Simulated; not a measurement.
# Cd6Si4Li2, revPBE: a self-consistent calculation at fixed positions

Program: an electronic-structure code (development build), plane waves with its own PAW datasets. The cell is a crystal's, with a point defect. It was generated, and needn't be a real material.

## Input

Lengths are in Å, energies in eV and positions fractional. Keys for the starting density, mixing and convergence are left out.

```yaml
crystal:
  lattice:
    - [-0.242466, -0.087789, 6.406404]
    - [6.636256, -0.009211, -0.254389]
    - [3.431694, 5.313332, -3.407062]
  atoms:
    - { symbol: Cd, position: [0.499538, 0.998707, 0.497811] }
    - { symbol: Cd, position: [0.993796, 0.003242, 0.499794] }
    - { symbol: Cd, position: [0.005592, 0.507674, 0.499568] }
    - { symbol: Cd, position: [0.499102, 0.499695, 0.503049] }
    - { symbol: Si, position: [0.095951, 0.232259, 0.186717] }
    - { symbol: Si, position: [0.910199, 0.775912, 0.803811] }
    - { symbol: Cd, position: [0.402558, 0.433675, 0.798019] }
    - { symbol: Si, position: [0.604509, 0.572534, 0.200564] }
    - { symbol: Si, position: [0.010691, 0.989125, 0.013394] }
    - { symbol: Cd, position: [0.497923, 0.994162, 0.001994] }
    - { symbol: Li, position: [0.25407, 0.502611, 0.005245] }
    - { symbol: Li, position: [0.754535, 0.496245, 0.010124] }
kpoints:
  mp_grid: { grid: [4, 3, 4], shift: [0.5, 0.0, 0.0] }
magnetization:
  spin_polarized: false
scf:
  occupations: { method: fermi_dirac }
  lower_state_search: "off"
hamiltonian:
  pseudopotentials: { kind: paw }
  xc: revpbe
basis:
  ecutwfc: 420
```

## Result

- Free energy: -52513.9709 eV per cell, -4376.1642 eV per atom (its zero depends on the PAW datasets)
- Energy extrapolated to zero smearing: -52513.8870 eV per cell
- Valence electrons: 142
- k-points at the start of the run: 24
- Spin: not polarised

Electrons near each atom are the smooth valence density's integral over a sphere (radii in Å: Cd 1.40, Si 1.40, Li 1.40). The spheres may overlap, only waves up to 11 Å⁻¹ are summed, and the values aren't ionic charges.

| Atom | Electrons |
|---|---|
| Cd 1 | 18.97 |
| Cd 2 | 18.99 |
| Cd 3 | 19.17 |
| Cd 4 | 18.99 |
| Si 5 | 3.62 |
| Si 6 | 3.68 |
| Cd 7 | 19.42 |
| Si 8 | 3.74 |
| Si 9 | 3.08 |
| Cd 10 | 18.89 |
| Li 11 | 3.65 |
| Li 12 | 3.68 |

Long-wave Fourier components of the smooth valence density, as its integral over the cell times exp(-iG·r), in electrons:

| h k l | d, Å | Re | Im |
|---|---|---|---|
| 0 1 0 | 5.619 | -2.60 | -4.48 |
| 0 1 1 | 5.597 | 12.7 | -15.2 |
| 1 0 -1 | 5.535 | -26.5 | 8.70 |
| 1 0 0 | 5.398 | -26.6 | -8.90 |
| 0 0 1 | 5.272 | -36.3 | 13.3 |
| 1 -1 -1 | 4.784 | -7.43 | -14.0 |
| 1 1 0 | 4.433 | -6.48 | 12.9 |
| 1 -1 -2 | 3.575 | -28.3 | -7.35 |
| 1 -1 0 | 3.511 | 4.83 | 3.54 |
| 1 1 -1 | 3.432 | 4.79 | -6.12 |
| 1 1 1 | 3.356 | -26.7 | 8.18 |
| 0 2 1 | 3.311 | -47.4 | 13.6 |
| 2 0 -1 | 3.195 | -26.8 | -0.75 |
| 1 0 -2 | 3.118 | -8.23 | 11.0 |

This state isn't known to be the ground state.
